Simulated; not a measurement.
# O6CoRb2, PBE +U: a self-consistent calculation at fixed positions

Program: an electronic-structure code (development build), plane waves with its own PAW datasets. The cell is a known structure type with other elements put in, then strained and with its atoms displaced. It was generated, and needn't be a real material.

## Input

Lengths are in Å, energies in eV and positions fractional. Keys for the starting density, mixing and convergence are left out.

```yaml
crystal:
  lattice:
    - [-0.050276, 4.221367, 4.152685]
    - [4.115676, -0.109542, 4.211952]
    - [4.071248, 4.236206, -0.065115]
  atoms:
    - { symbol: O, position: [0.795342, 0.214781, 0.20059] }
    - { symbol: O, position: [0.203465, 0.812406, 0.196288] }
    - { symbol: O, position: [0.217468, 0.799896, 0.786711] }
    - { symbol: O, position: [0.797886, 0.196812, 0.807125] }
    - { symbol: O, position: [0.183771, 0.223689, 0.795433] }
    - { symbol: O, position: [0.799376, 0.806302, 0.196009] }
    - { symbol: Co, position: [0.003207, 0.996995, 0.998458] }
    - { symbol: Rb, position: [0.244823, 0.250807, 0.238971] }
    - { symbol: Rb, position: [0.745189, 0.755177, 0.739997] }
kpoints:
  mp_grid: { grid: [4, 4, 4], shift: [0.0, 0.0, 0.5] }
magnetization:
  spin_polarized: true
scf:
  occupations: { method: fermi_dirac }
hamiltonian:
  pseudopotentials: { kind: paw }
  xc: pbe
  hubbard:
    projectors: all-electron-ortho-atomic
    sites: [{ species: Co, l: d, u: 3.47, j: 0.72 }]
    double_counting: amf
basis:
  ecutwfc: 420
```

## Result

- Free energy: -15053.8662 eV per cell, -1672.6518 eV per atom (its zero depends on the PAW datasets)
- Energy extrapolated to zero smearing: -15053.7814 eV per cell
- Valence electrons: 71
- k-points at the start of the run: 32
- Spin: collinear
- Total spin moment of the cell: about 7.0 μB

Electrons near each atom are the smooth valence density's integral over a sphere (radii in Å: O 0.95, Co 1.39, Rb 1.40). The spheres may overlap, only waves up to 11 Å⁻¹ are summed, and the values aren't ionic charges. The spin moments are the program's own, from other spheres that don't overlap.

| Atom | Electrons | Spin moment, μB |
|---|---|---|
| O 1 | 5.47 | 0.78 |
| O 2 | 5.51 | 0.71 |
| O 3 | 5.51 | 0.71 |
| O 4 | 5.50 | 0.74 |
| O 5 | 5.48 | 0.76 |
| O 6 | 5.54 | 0.69 |
| Co 7 | 20.76 | 1.26 |
| Rb 8 | 7.48 | 0.03 |
| Rb 9 | 7.48 | 0.02 |

Eigenvalues of the Hubbard occupation matrices (spin up; spin down):

- Co 7 3d: 0.55 0.55 0.99 0.99 0.99; 0.54 0.55 0.56 0.61 0.61

Long-wave Fourier components of the smooth valence density, as its integral over the cell times exp(-iG·r), in electrons:

| h k l | d, Å | Re | Im |
|---|---|---|---|
| 0 1 0 | 4.935 | 24.2 | -0.20 |
| 0 0 1 | 4.866 | 24.4 | 0.30 |
| 1 0 0 | 4.846 | 24.1 | -0.22 |
| 1 1 1 | 4.769 | 23.6 | -0.23 |
| 1 0 1 | 4.281 | 14.8 | -0.34 |
| 1 1 0 | 4.213 | 14.6 | -1.06 |
| 0 1 1 | 4.118 | 14.1 | -1.19 |
| 0 1 -1 | 3.048 | 15.6 | -0.33 |
| 1 -1 0 | 3.002 | 14.7 | 1.00 |
| 2 1 1 | 2.960 | 14.9 | 0.08 |
| 1 0 -1 | 2.948 | 14.7 | -0.17 |
| 1 2 1 | 2.942 | 14.4 | 1.68 |
| 1 1 2 | 2.935 | 14.5 | 1.94 |
| 1 -1 1 | 2.606 | 8.12 | -0.12 |

This state isn't known to be the ground state.
